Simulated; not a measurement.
# Ge6Mn6Sc, PBE: a self-consistent calculation at fixed positions

Program: an electronic-structure code (development build), plane waves with its own PAW datasets. The cell is strained, with displaced atoms. It was generated, and needn't be a real material.

## Input

Lengths are in Å, energies in eV and positions fractional. Keys for the starting density, mixing and convergence are left out.

```yaml
crystal:
  lattice:
    - [5.116474, -0.054886, -0.077055]
    - [-2.605769, 4.535715, 0.308529]
    - [-0.120577, 0.487862, 8.200222]
  atoms:
    - { symbol: Ge, position: [0.041037, 0.984026, 0.133661] }
    - { symbol: Ge, position: [0.989653, 0.027187, 0.800317] }
    - { symbol: Mn, position: [0.536341, 0.988476, 0.275004] }
    - { symbol: Mn, position: [0.521294, 0.542472, 0.214647] }
    - { symbol: Mn, position: [0.04967, 0.541033, 0.249181] }
    - { symbol: Mn, position: [0.976288, 0.474674, 0.712939] }
    - { symbol: Mn, position: [0.499773, 0.471226, 0.740508] }
    - { symbol: Mn, position: [0.442453, 0.959105, 0.743218] }
    - { symbol: Sc, position: [0.044873, 0.019104, 0.492317] }
    - { symbol: Ge, position: [0.359049, 0.657247, 0.000894] }
    - { symbol: Ge, position: [0.663807, 0.341474, 0.985836] }
    - { symbol: Ge, position: [0.308103, 0.681646, 0.522527] }
    - { symbol: Ge, position: [0.573479, 0.275039, 0.522148] }
kpoints:
  mp_grid: { grid: [4, 4, 3], shift: [0.0, 0.5, 0.5] }
magnetization:
  spin_polarized: false
scf:
  occupations: { method: fermi_dirac }
  lower_state_search: "off"
hamiltonian:
  pseudopotentials: { kind: paw }
  xc: pbe
basis:
  ecutwfc: 420
```

## Result

- Free energy: -51295.9101 eV per cell, -3945.8392 eV per atom (its zero depends on the PAW datasets)
- Energy extrapolated to zero smearing: -51295.5762 eV per cell
- Valence electrons: 185
- k-points at the start of the run: 24
- Spin: not polarised

Electrons near each atom are the smooth valence density's integral over a sphere (radii in Å: Ge 1.40, Mn 1.40, Sc 1.40). The spheres may overlap, only waves up to 11 Å⁻¹ are summed, and the values aren't ionic charges.

| Atom | Electrons |
|---|---|
| Ge 1 | 12.97 |
| Ge 2 | 13.14 |
| Mn 3 | 14.73 |
| Mn 4 | 15.04 |
| Mn 5 | 14.76 |
| Mn 6 | 15.18 |
| Mn 7 | 15.06 |
| Mn 8 | 15.18 |
| Sc 9 | 9.77 |
| Ge 10 | 13.40 |
| Ge 11 | 13.02 |
| Ge 12 | 13.70 |
| Ge 13 | 13.63 |

Long-wave Fourier components of the smooth valence density, as its integral over the cell times exp(-iG·r), in electrons:

| h k l | d, Å | Re | Im |
|---|---|---|---|
| 0 0 1 | 8.154 | -0.71 | 7.13 |
| 0 1 0 | 4.484 | -12.5 | 3.66 |
| 1 -1 0 | 4.479 | -14.7 | -2.18 |
| 1 0 0 | 4.407 | -21.7 | -11.2 |
| 0 1 1 | 4.142 | 7.36 | 2.82 |
| 0 0 2 | 4.077 | -28.5 | -17.7 |
| 1 -1 -1 | 4.072 | 7.55 | 2.78 |
| 1 0 1 | 3.934 | 2.02 | 6.28 |
| 1 0 -1 | 3.823 | 1.87 | 6.48 |
| 1 -1 1 | 3.794 | 17.2 | 2.71 |
| 0 1 -1 | 3.746 | -15.4 | 3.16 |
| 0 1 2 | 3.212 | 4.35 | 4.92 |
| 1 -1 -2 | 3.149 | 5.83 | -2.13 |
| 1 0 2 | 3.045 | -10.9 | -5.72 |

This state isn't known to be the ground state.
